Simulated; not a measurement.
# Zr2Si2O8, r2SCAN: a self-consistent calculation at fixed positions

Program: an electronic-structure code (development build), plane waves with its own PAW datasets. The cell matches entry 9000684 of the Crystallography Open Database, at 0.977 times its volume per atom.

## Input

Lengths are in Å, energies in eV and positions fractional. Keys for the starting density, mixing and convergence are left out.

```yaml
crystal:
  lattice:
    - [-3.27662934, 3.27662934, 2.96673826]
    - [3.27662934, -3.27662934, 2.96673826]
    - [3.27662934, 3.27662934, -2.96673826]
  atoms:
    - { symbol: Zr, position: [0.875, 0.125, 0.75] }
    - { symbol: Zr, position: [0.125, 0.875, 0.25] }
    - { symbol: Si, position: [0.625, 0.375, 0.25] }
    - { symbol: Si, position: [0.375, 0.625, 0.75] }
    - { symbol: O, position: [0.2611, 0.1951, 0.066] }
    - { symbol: O, position: [0.1951, 0.6291, 0.934] }
    - { symbol: O, position: [0.6291, 0.1951, 0.434] }
    - { symbol: O, position: [0.1951, 0.2611, 0.566] }
    - { symbol: O, position: [0.7389, 0.8049, 0.934] }
    - { symbol: O, position: [0.8049, 0.7389, 0.434] }
    - { symbol: O, position: [0.3709, 0.8049, 0.566] }
    - { symbol: O, position: [0.8049, 0.3709, 0.066] }
kpoints:
  mp_grid: { grid: [4, 4, 4], shift: [0.5, 0.5, 0.5] }
magnetization:
  spin_polarized: false
scf:
  occupations: { method: fermi_dirac, width: 0.0621 }
  lower_state_search: "off"
hamiltonian:
  pseudopotentials: { kind: paw }
  xc: r2scan
basis:
  ecutwfc: 500
```

## Result

- Free energy: -14237.0377 eV per cell, -1186.4198 eV per atom (its zero depends on the PAW datasets)
- Energy extrapolated to zero smearing: -14237.0377 eV per cell
- Valence electrons: 80
- k-points at the start of the run: 11
- Spin: not polarised

Electrons near each atom are the smooth valence density's integral over a sphere (radii in Å: Zr 1.40, Si 1.40, O 0.95). The spheres may overlap, only waves up to 11 Å⁻¹ are summed, and the values aren't ionic charges.

| Atom | Electrons |
|---|---|
| Zr 1 | 10.20 |
| Zr 2 | 10.20 |
| Si 3 | 7.62 |
| Si 4 | 7.62 |
| O 5 | 5.95 |
| O 6 | 5.95 |
| O 7 | 5.95 |
| O 8 | 5.95 |
| O 9 | 5.95 |
| O 10 | 5.95 |
| O 11 | 5.95 |
| O 12 | 5.95 |

Long-wave Fourier components of the smooth valence density, as its integral over the cell times exp(-iG·r), in electrons:

| h k l | d, Å | Re | Im |
|---|---|---|---|
| 0 1 0 | 4.398 | 7.77 | 0.00 |
| 0 1 -1 | 4.398 | -7.77 | 0.00 |
| 1 0 0 | 4.398 | 7.77 | 0.00 |
| 1 0 -1 | 4.398 | 7.77 | 0.00 |
| 1 -1 1 | 3.277 | -21.1 | 0.00 |
| 1 -1 -1 | 3.277 | 21.1 | 0.00 |
| 0 1 1 | 2.628 | -3.93 | 0.00 |
| 0 1 -2 | 2.628 | 3.93 | 0.00 |
| 1 0 1 | 2.628 | 3.93 | 0.00 |
| 1 0 -2 | 2.628 | 3.93 | 0.00 |
| 1 -2 0 | 2.628 | 3.93 | 0.00 |
| 1 -2 1 | 2.628 | 3.93 | 0.00 |
| 2 -1 0 | 2.628 | 3.93 | 0.00 |
| 2 -1 -1 | 2.628 | -3.93 | 0.00 |

This state isn't known to be the ground state.
